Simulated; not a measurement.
# Ag2Bi4, r2SCAN: a self-consistent calculation at fixed positions

Program: an electronic-structure code (development build), plane waves with its own PAW datasets. The cell is a known structure type with other elements put in, then strained and with its atoms displaced. It was generated, and needn't be a real material.

## Input

Lengths are in Å, energies in eV and positions fractional. Keys for the starting density, mixing and convergence are left out.

```yaml
crystal:
  lattice:
    - [-3.29584, 3.280132, 2.806715]
    - [3.289344, -3.276826, 2.795256]
    - [3.325934, 3.30692, -2.80285]
  atoms:
    - { symbol: Ag, position: [0.242348, 0.241214, 0.013376] }
    - { symbol: Ag, position: [0.72927, 0.753965, 0.993372] }
    - { symbol: Bi, position: [0.660291, 0.143678, 0.806909] }
    - { symbol: Bi, position: [0.160821, 0.352553, 0.50162] }
    - { symbol: Bi, position: [0.334287, 0.857626, 0.196414] }
    - { symbol: Bi, position: [0.846862, 0.636004, 0.499283] }
kpoints:
  mp_grid: { grid: [4, 4, 4], shift: [0.5, 0.0, 0.5] }
magnetization:
  spin_polarized: false
scf:
  occupations: { method: gaussian, width: 0.2364 }
  lower_state_search: "off"
hamiltonian:
  pseudopotentials: { kind: paw }
  xc: r2scan
basis:
  ecutwfc: 500
```

## Result

- Free energy: -64847.6850 eV per cell, -10807.9475 eV per atom (its zero depends on the PAW datasets)
- Energy extrapolated to zero smearing: -64847.6556 eV per cell
- Valence electrons: 98
- k-points at the start of the run: 32
- Spin: not polarised

Electrons near each atom are the smooth valence density's integral over a sphere (radii in Å: Ag 1.40, Bi 1.40). The spheres may overlap, only waves up to 11 Å⁻¹ are summed, and the values aren't ionic charges.

| Atom | Electrons |
|---|---|
| Ag 1 | 18.41 |
| Ag 2 | 18.40 |
| Bi 3 | 13.05 |
| Bi 4 | 13.08 |
| Bi 5 | 13.05 |
| Bi 6 | 13.05 |

Long-wave Fourier components of the smooth valence density, as its integral over the cell times exp(-iG·r), in electrons:

| h k l | d, Å | Re | Im |
|---|---|---|---|
| 0 0 1 | 4.689 | 16.8 | -0.69 |
| 1 -1 0 | 4.646 | 16.0 | 1.46 |
| 1 0 -1 | 4.280 | 2.11 | 0.69 |
| 0 1 0 | 4.270 | 1.10 | -0.52 |
| 1 0 0 | 4.270 | -0.59 | -0.58 |
| 0 1 -1 | 4.265 | 5.25 | 0.56 |
| 1 -1 -1 | 3.308 | 17.9 | 2.74 |
| 1 -1 1 | 3.293 | 13.3 | 1.66 |
| 1 1 -1 | 2.801 | 5.38 | -2.45 |
| 1 0 -2 | 2.623 | 22.3 | 0.60 |
| 0 1 1 | 2.620 | 20.8 | 0.10 |
| 1 0 1 | 2.616 | -22.8 | -0.05 |
| 0 1 -2 | 2.616 | -17.7 | -0.35 |
| 2 -1 -1 | 2.610 | -23.7 | 0.32 |

This state isn't known to be the ground state.
